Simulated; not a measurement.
# SmPd, PBE: a self-consistent calculation at fixed positions

Program: an electronic-structure code (development build), plane waves with its own PAW datasets. The cell is a known structure type with other elements put in, then strained and with its atoms displaced. It was generated, and needn't be a real material.

## Input

Lengths are in Å, energies in eV and positions fractional. Keys for the starting density, mixing and convergence are left out.

```yaml
crystal:
  lattice:
    - [3.517208, -0.005965, -0.010696]
    - [-0.005965, 3.505709, -0.005027]
    - [-0.010696, -0.005027, 3.509566]
  atoms:
    - { symbol: Sm, position: [0.530128, 0.522067, 0.512216] }
    - { symbol: Pd, position: [0.962101, 0.957765, 0.039674] }
kpoints:
  mp_grid: { grid: [5, 5, 5], shift: [0.0, 0.0, 0.5] }
magnetization:
  spin_polarized: false
scf:
  occupations: { method: fermi_dirac }
  lower_state_search: "off"
hamiltonian:
  pseudopotentials: { kind: paw }
  xc: pbe
basis:
  ecutwfc: 420
```

## Result

- Free energy: -15214.2256 eV per cell, -7607.1128 eV per atom (its zero depends on the PAW datasets)
- Energy extrapolated to zero smearing: -15213.8396 eV per cell
- Valence electrons: 34
- k-points at the start of the run: 63
- Spin: not polarised

Electrons near each atom are the smooth valence density's integral over a sphere (radii in Å: Sm 1.40, Pd 1.40). The spheres may overlap, only waves up to 11 Å⁻¹ are summed, and the values aren't ionic charges.

| Atom | Electrons |
|---|---|
| Sm 1 | 13.82 |
| Pd 2 | 17.35 |

Long-wave Fourier components of the smooth valence density, as its integral over the cell times exp(-iG·r), in electrons:

| h k l | d, Å | Re | Im |
|---|---|---|---|
| 1 0 0 | 3.517 | 2.90 | 4.98 |
| 0 0 1 | 3.510 | 2.72 | -2.46 |
| 0 1 0 | 3.506 | 2.74 | 4.82 |
| 1 0 -1 | 2.492 | 15.6 | 3.80 |
| 1 -1 0 | 2.487 | 16.8 | -0.62 |
| 0 1 -1 | 2.484 | 15.5 | 4.37 |
| 1 1 0 | 2.479 | 15.1 | 2.46 |
| 1 0 1 | 2.477 | 16.5 | -1.94 |
| 0 1 1 | 2.477 | 16.6 | -1.33 |
| 1 -1 -1 | 2.031 | 2.03 | 1.51 |
| 1 1 -1 | 2.031 | 0.34 | 6.44 |
| 1 -1 1 | 2.027 | 1.97 | -1.37 |
| 1 1 1 | 2.019 | 2.38 | 3.93 |
| 2 0 0 | 1.759 | 8.88 | 1.30 |

This state isn't known to be the ground state.
